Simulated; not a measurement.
# Te4Pt2Cl2, r2SCANh: a self-consistent calculation at fixed positions

Program: an electronic-structure code (development build), plane waves with its own PAW datasets. The cell is a known structure type with other elements put in, then strained and with its atoms displaced. It was generated, and needn't be a real material.

## Input

Lengths are in Å, energies in eV and positions fractional. Keys for the starting density, mixing and convergence are left out.

```yaml
crystal:
  lattice:
    - [4.018006, 0.134632, -0.003924]
    - [1.810287, -5.826858, 0.10872]
    - [0.008563, 0.16365, -8.614664]
  atoms:
    - { symbol: Te, position: [0.609452, 0.784297, 0.938933] }
    - { symbol: Te, position: [0.411174, 0.218477, 0.450039] }
    - { symbol: Te, position: [0.375092, 0.219356, 0.05162] }
    - { symbol: Te, position: [0.593628, 0.782332, 0.544498] }
    - { symbol: Pt, position: [0.102786, 0.814315, 0.74059] }
    - { symbol: Pt, position: [0.902157, 0.190873, 0.247348] }
    - { symbol: Cl, position: [0.853656, 0.321936, 0.741249] }
    - { symbol: Cl, position: [0.161064, 0.665693, 0.247746] }
kpoints:
  mp_grid: { grid: [3, 2, 1], shift: [0, 0, 0] }
magnetization:
  spin_polarized: false
scf:
  occupations: { method: fermi_dirac }
hamiltonian:
  pseudopotentials: { kind: paw }
  xc: r2scanh
basis:
  ecutwfc: 500
```

## Result

The hybrid ran on the mesh above. Its free energy and density were then corrected to a 5×3×2 mesh, by adding the change that an r2SCAN run showed between the two meshes.

- Free energy: -55218.9493 eV per cell, -6902.3687 eV per atom (its zero depends on the PAW datasets)
- Valence electrons: 114
- k-points at the start of the run: 4
- Spin: not polarised

Electrons near each atom are the smooth valence density's integral over a sphere (radii in Å: Te 1.40, Pt 1.40, Cl 1.28). The spheres may overlap, only waves up to 11 Å⁻¹ are summed, and the values aren't ionic charges.

| Atom | Electrons |
|---|---|
| Te 1 | 14.08 |
| Te 2 | 14.06 |
| Te 3 | 14.08 |
| Te 4 | 14.08 |
| Pt 5 | 17.05 |
| Pt 6 | 17.04 |
| Cl 7 | 6.14 |
| Cl 8 | 6.14 |

Long-wave Fourier components of the smooth valence density, as its integral over the cell times exp(-iG·r), in electrons:

| h k l | d, Å | Re | Im |
|---|---|---|---|
| 0 0 1 | 8.610 | -1.51 | 0.29 |
| 0 1 0 | 5.881 | 17.1 | -0.48 |
| 0 1 -1 | 4.944 | 33.3 | -2.10 |
| 0 1 1 | 4.773 | -33.2 | -0.13 |
| 0 0 2 | 4.305 | -0.21 | -1.06 |
| 1 0 0 | 3.877 | -8.85 | -1.11 |
| 1 1 0 | 3.721 | -6.91 | -1.11 |
| 1 0 1 | 3.552 | 1.22 | -1.11 |
| 0 1 -2 | 3.538 | 2.63 | -0.07 |
| 1 0 -1 | 3.519 | 2.22 | -0.56 |
| 1 1 -1 | 3.430 | -5.45 | -1.03 |
| 0 1 2 | 3.413 | 0.19 | -0.11 |
| 1 1 1 | 3.401 | 0.73 | -0.66 |
| 0 2 0 | 2.941 | -52.7 | 0.67 |

This state isn't known to be the ground state.
